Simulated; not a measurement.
# Si4Nd2Cr4, PBE +U: a self-consistent calculation at fixed positions

Program: an electronic-structure code (development build), plane waves with its own PAW datasets. The cell is a known structure type with other elements put in, at an estimated volume. It was generated, and needn't be a real material.

## Input

Lengths are in Å, energies in eV and positions fractional. Keys for the starting density, mixing and convergence are left out.

```yaml
crystal:
  lattice:
    - [4.09898284, 4.09898284, 0.0]
    - [6.14847475, 2.04949191, -4.77219868]
    - [2.04949191, 6.14847475, -4.77219868]
  atoms:
    - { symbol: Si, position: [0.236, 0.132, 0.132], spin: 0.0 }
    - { symbol: Si, position: [0.736, 0.632, 0.632], spin: 0.0 }
    - { symbol: Si, position: [0.264, 0.368, 0.368], spin: 0.0 }
    - { symbol: Si, position: [0.764, 0.868, 0.868], spin: 0.0 }
    - { symbol: Nd, position: [0.0, 0.0, 0.0], spin: 3.0 }
    - { symbol: Nd, position: [0.5, 0.5, 0.5], spin: -3.0 }
    - { symbol: Cr, position: [0.25, 0.0, 0.5], spin: 3.0 }
    - { symbol: Cr, position: [0.75, 0.5, 0.0], spin: -3.0 }
    - { symbol: Cr, position: [0.25, 0.5, 0.0], spin: 3.0 }
    - { symbol: Cr, position: [0.75, 0.0, 0.5], spin: -3.0 }
kpoints:
  mp_grid: { grid: [5, 4, 4], shift: [0.0, 0.0, 0.0] }
magnetization:
  spin_polarized: true
scf:
  occupations: { method: cold, width: 0.0926 }
hamiltonian:
  pseudopotentials: { kind: paw }
  xc: pbe
  hubbard:
    projectors: all-electron-ortho-atomic
    sites: [{ species: Cr, l: d, u_eff: 4.93 }]
basis:
  ecutwfc: 420
```

## Result

- Free energy: -30705.4916 eV per cell, -3070.5492 eV per atom (its zero depends on the PAW datasets)
- Energy extrapolated to zero smearing: -30705.4934 eV per cell
- Valence electrons: 100
- k-points at the start of the run: 42 (the crystal's symmetry wasn't imposed)
- Spin: collinear
- Total spin moment of the cell: about 0.0 μB

Electrons near each atom are the smooth valence density's integral over a sphere (radii in Å: Si 1.40, Nd 1.40, Cr 1.40). The spheres may overlap, only waves up to 11 Å⁻¹ are summed, and the values aren't ionic charges. The spin moments are the program's own, from other spheres that don't overlap.

| Atom | Electrons | Spin moment, μB |
|---|---|---|
| Si 1 | 3.88 | 0.00 |
| Si 2 | 3.88 | 0.00 |
| Si 3 | 3.88 | 0.00 |
| Si 4 | 3.88 | 0.00 |
| Nd 5 | 11.63 | 3.10 |
| Nd 6 | 11.63 | -3.10 |
| Cr 7 | 13.77 | 3.36 |
| Cr 8 | 13.77 | 3.36 |
| Cr 9 | 13.77 | -3.36 |
| Cr 10 | 13.77 | -3.36 |

Long-wave Fourier components of the smooth valence density, as its integral over the cell times exp(-iG·r), in electrons:

| h k l | d, Å | Re | Im |
|---|---|---|---|
| 0 1 1 | 4.772 | -27.8 | 0.00 |
| 1 2 1 | 3.766 | 11.8 | 0.00 |
| 1 1 2 | 3.766 | 11.8 | 0.00 |
| 1 0 1 | 3.766 | 11.8 | 0.00 |
| 1 1 0 | 3.766 | 11.8 | 0.00 |
| 1 2 2 | 3.684 | 0.00 | -0.02 |
| 0 1 -1 | 2.898 | -20.4 | 0.00 |
| 2 2 2 | 2.898 | -20.4 | 0.00 |
| 1 2 0 | 2.592 | 0.00 | -0.03 |
| 1 2 3 | 2.513 | 12.0 | 0.00 |
| 1 3 2 | 2.513 | 12.0 | 0.00 |
| 1 -1 0 | 2.513 | 12.0 | 0.00 |
| 1 0 -1 | 2.513 | 12.0 | 0.00 |
| 2 3 2 | 2.502 | 0.00 | -0.06 |

This state isn't known to be the ground state. An open f shell has many self-consistent states, and a run often ends in a higher one.
